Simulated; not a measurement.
# Pt2, r2SCAN: a self-consistent calculation at fixed positions

Program: an electronic-structure code (development build), plane waves with its own PAW datasets. The cell is a known structure type with other elements put in, at an estimated volume. It was generated, and needn't be a real material.

## Input

Lengths are in Å, energies in eV and positions fractional. Keys for the starting density, mixing and convergence are left out.

```yaml
crystal:
  lattice:
    - [1.520503, 2.633588, 0.0]
    - [-1.520503, 2.633588, 0.0]
    - [0.0, 0.0, 4.824407]
  atoms:
    - { symbol: Pt, position: [0.3333, 0.3334, 0.25] }
    - { symbol: Pt, position: [0.6666, 0.6667, 0.75] }
kpoints:
  mp_grid: { grid: [7, 7, 4], shift: [0.0, 0.0, 0.0] }
magnetization:
  spin_polarized: false
scf:
  occupations: { method: methfessel_paxton, width: 0.0816 }
  lower_state_search: "off"
hamiltonian:
  pseudopotentials: { kind: paw }
  xc: r2scan
basis:
  ecutwfc: 500
```

## Result

- Free energy: -25072.3303 eV per cell, -12536.1651 eV per atom (its zero depends on the PAW datasets)
- Energy extrapolated to zero smearing: -25072.3294 eV per cell
- Valence electrons: 36
- k-points at the start of the run: 48
- Spin: not polarised

Electrons near each atom are the smooth valence density's integral over a sphere (radii in Å: Pt 1.40). The spheres may overlap, only waves up to 11 Å⁻¹ are summed, and the values aren't ionic charges.

| Atom | Electrons |
|---|---|
| Pt 1 | 16.65 |
| Pt 2 | 16.65 |

Long-wave Fourier components of the smooth valence density, as its integral over the cell times exp(-iG·r), in electrons:

| h k l | d, Å | Re | Im |
|---|---|---|---|
| 0 1 0 | 2.634 | -9.45 | 0.00 |
| 1 0 0 | 2.634 | -9.45 | 0.00 |
| 1 1 0 | 2.634 | -9.45 | 0.00 |
| 0 0 2 | 2.412 | -17.0 | 0.00 |
| 0 1 1 | 2.312 | -13.9 | 0.00 |
| 0 1 -1 | 2.312 | 13.9 | 0.00 |
| 1 0 1 | 2.312 | -13.9 | 0.00 |
| 1 0 -1 | 2.312 | 13.9 | 0.00 |
| 1 1 1 | 2.312 | 13.9 | 0.00 |
| 1 1 -1 | 2.312 | -13.9 | 0.00 |
| 0 1 2 | 1.779 | 5.13 | 0.00 |
| 0 1 -2 | 1.779 | 5.13 | 0.00 |
| 1 0 2 | 1.779 | 5.13 | 0.00 |
| 1 0 -2 | 1.779 | 5.13 | 0.00 |

This state isn't known to be the ground state.
